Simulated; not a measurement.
# O6Ti2Hg2, PBE: a self-consistent calculation at fixed positions

Program: an electronic-structure code (development build), plane waves with its own PAW datasets. The cell matches entry 1528887 of the Crystallography Open Database, at 1.015 times its volume per atom.

## Input

Lengths are in Å, energies in eV and positions fractional. Keys for the starting density, mixing and convergence are left out.

```yaml
crystal:
  lattice:
    - [2.702187, 4.680323, 0.0]
    - [-2.702187, 4.680323, 0.0]
    - [-2.702187, 1.560104, 4.556823]
  atoms:
    - { symbol: O, position: [0.665, 0.085, 0.75] }
    - { symbol: O, position: [0.25, 0.915, 0.75] }
    - { symbol: O, position: [0.835, 0.5, 0.75] }
    - { symbol: O, position: [0.75, 0.085, 0.25] }
    - { symbol: O, position: [0.335, 0.915, 0.25] }
    - { symbol: O, position: [0.165, 0.5, 0.25] }
    - { symbol: Ti, position: [0.0, 0.0, 0.0] }
    - { symbol: Ti, position: [0.5, 0.0, 0.5] }
    - { symbol: Hg, position: [0.25, 0.5, 0.75] }
    - { symbol: Hg, position: [0.75, 0.5, 0.25] }
kpoints:
  mp_grid: { grid: [4, 5, 4], shift: [0.0, 0.5, 0.0] }
magnetization:
  spin_polarized: false
scf:
  occupations: { method: fermi_dirac }
  lower_state_search: "off"
hamiltonian:
  pseudopotentials: { kind: paw }
  xc: pbe
basis:
  ecutwfc: 420
```

## Result

- Free energy: -36034.3828 eV per cell, -3603.4383 eV per atom (its zero depends on the PAW datasets)
- Energy extrapolated to zero smearing: -36034.3828 eV per cell
- Valence electrons: 100
- k-points at the start of the run: 42
- Spin: not polarised

Electrons near each atom are the smooth valence density's integral over a sphere (radii in Å: O 0.95, Ti 1.40, Hg 1.40). The spheres may overlap, only waves up to 11 Å⁻¹ are summed, and the values aren't ionic charges.

| Atom | Electrons |
|---|---|
| O 1 | 5.68 |
| O 2 | 5.68 |
| O 3 | 5.68 |
| O 4 | 5.68 |
| O 5 | 5.68 |
| O 6 | 5.68 |
| Ti 7 | 11.72 |
| Ti 8 | 11.72 |
| Hg 9 | 18.48 |
| Hg 10 | 18.48 |

Long-wave Fourier components of the smooth valence density, as its integral over the cell times exp(-iG·r), in electrons:

| h k l | d, Å | Re | Im |
|---|---|---|---|
| 0 1 0 | 3.862 | -5.33 | 0.00 |
| 1 0 -1 | 3.862 | -5.33 | 0.00 |
| 1 1 1 | 3.862 | -5.33 | 0.00 |
| 0 1 2 | 2.760 | 30.4 | 0.00 |
| 1 0 1 | 2.760 | 30.4 | 0.00 |
| 1 1 -1 | 2.760 | 30.4 | 0.00 |
| 1 2 1 | 2.702 | 25.6 | 0.00 |
| 1 -1 -1 | 2.702 | 25.6 | 0.00 |
| 2 1 0 | 2.702 | 25.6 | 0.00 |
| 1 2 0 | 2.324 | 13.7 | 0.00 |
| 1 -1 0 | 2.324 | -13.7 | 0.00 |
| 1 -1 -2 | 2.324 | 13.7 | 0.00 |
| 2 1 1 | 2.324 | 13.7 | 0.00 |
| 2 1 -1 | 2.324 | -13.7 | 0.00 |

This state isn't known to be the ground state.
